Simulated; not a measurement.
# Ag2O2Ni, PBE +U: a self-consistent calculation at fixed positions

Program: an electronic-structure code (development build), plane waves with its own PAW datasets. The cell is strained, with displaced atoms. It was generated, and needn't be a real material.

## Input

Lengths are in Å, energies in eV and positions fractional. Keys for the starting density, mixing and convergence are left out.

```yaml
crystal:
  lattice:
    - [2.958831, -0.006253, -0.019978]
    - [-1.484831, 2.573827, -0.012674]
    - [-1.536261, 0.787929, 8.10524]
  atoms:
    - { symbol: Ag, position: [0.178199, 0.692463, 0.625899] }
    - { symbol: Ag, position: [0.742779, 0.162575, 0.34792] }
    - { symbol: O, position: [0.395204, 0.603657, 0.117002] }
    - { symbol: O, position: [0.565091, 0.418169, 0.90217] }
    - { symbol: Ni, position: [0.977131, 0.931334, 0.981325] }
kpoints:
  mp_grid: { grid: [7, 7, 3], shift: [0.5, 0.5, 0.0] }
magnetization:
  spin_polarized: true
scf:
  occupations: { method: fermi_dirac }
hamiltonian:
  pseudopotentials: { kind: paw }
  xc: pbe
  hubbard:
    projectors: all-electron-ortho-atomic
    sites: [{ species: Ni, l: d, u: 5.28, j: 0.89 }]
basis:
  ecutwfc: 420
```

## Result

- Free energy: -22148.7049 eV per cell, -4429.7410 eV per atom (its zero depends on the PAW datasets)
- Energy extrapolated to zero smearing: -22148.6730 eV per cell
- Valence electrons: 68
- k-points at the start of the run: 74
- Spin: collinear
- Total spin moment of the cell: about 0.9 μB

Electrons near each atom are the smooth valence density's integral over a sphere (radii in Å: Ag 1.40, O 0.95, Ni 1.38). The spheres may overlap, only waves up to 11 Å⁻¹ are summed, and the values aren't ionic charges. The spin moments are the program's own, from other spheres that don't overlap.

| Atom | Electrons | Spin moment, μB |
|---|---|---|
| Ag 1 | 18.00 | -0.01 |
| Ag 2 | 17.99 | -0.02 |
| O 3 | 5.58 | -0.08 |
| O 4 | 5.93 | -0.10 |
| Ni 5 | 19.42 | 0.97 |

Eigenvalues of the Hubbard occupation matrices (spin up; spin down):

- Ni 5 3d: 0.77 0.93 0.98 0.99 0.99; 0.24 0.36 0.97 0.99 0.99

Long-wave Fourier components of the smooth valence density, as the integral over the cell of the density times exp(-iG·r), in electrons:

| h k l | d, Å | Re | Im |
|---|---|---|---|
| 0 0 1 | 8.101 | 3.19 | -0.43 |
| 0 0 2 | 4.051 | 11.8 | 2.38 |
| 0 0 3 | 2.700 | 27.8 | 9.94 |
| 0 1 0 | 2.561 | 6.55 | 6.53 |
| 1 -1 -1 | 2.556 | 18.0 | -7.80 |
| 1 0 0 | 2.540 | 9.84 | 2.06 |
| 1 0 -1 | 2.515 | -9.32 | -3.31 |
| 1 -1 0 | 2.512 | -5.31 | 1.44 |
| 0 1 1 | 2.506 | -7.26 | -2.54 |
| 0 1 -1 | 2.382 | 17.4 | 9.05 |
| 1 -1 -2 | 2.369 | 13.4 | -11.0 |
| 1 0 1 | 2.341 | 16.1 | 6.63 |
| 1 0 -2 | 2.284 | 31.9 | 1.06 |
| 1 -1 1 | 2.269 | 33.9 | -3.18 |

This state isn't known to be the ground state.
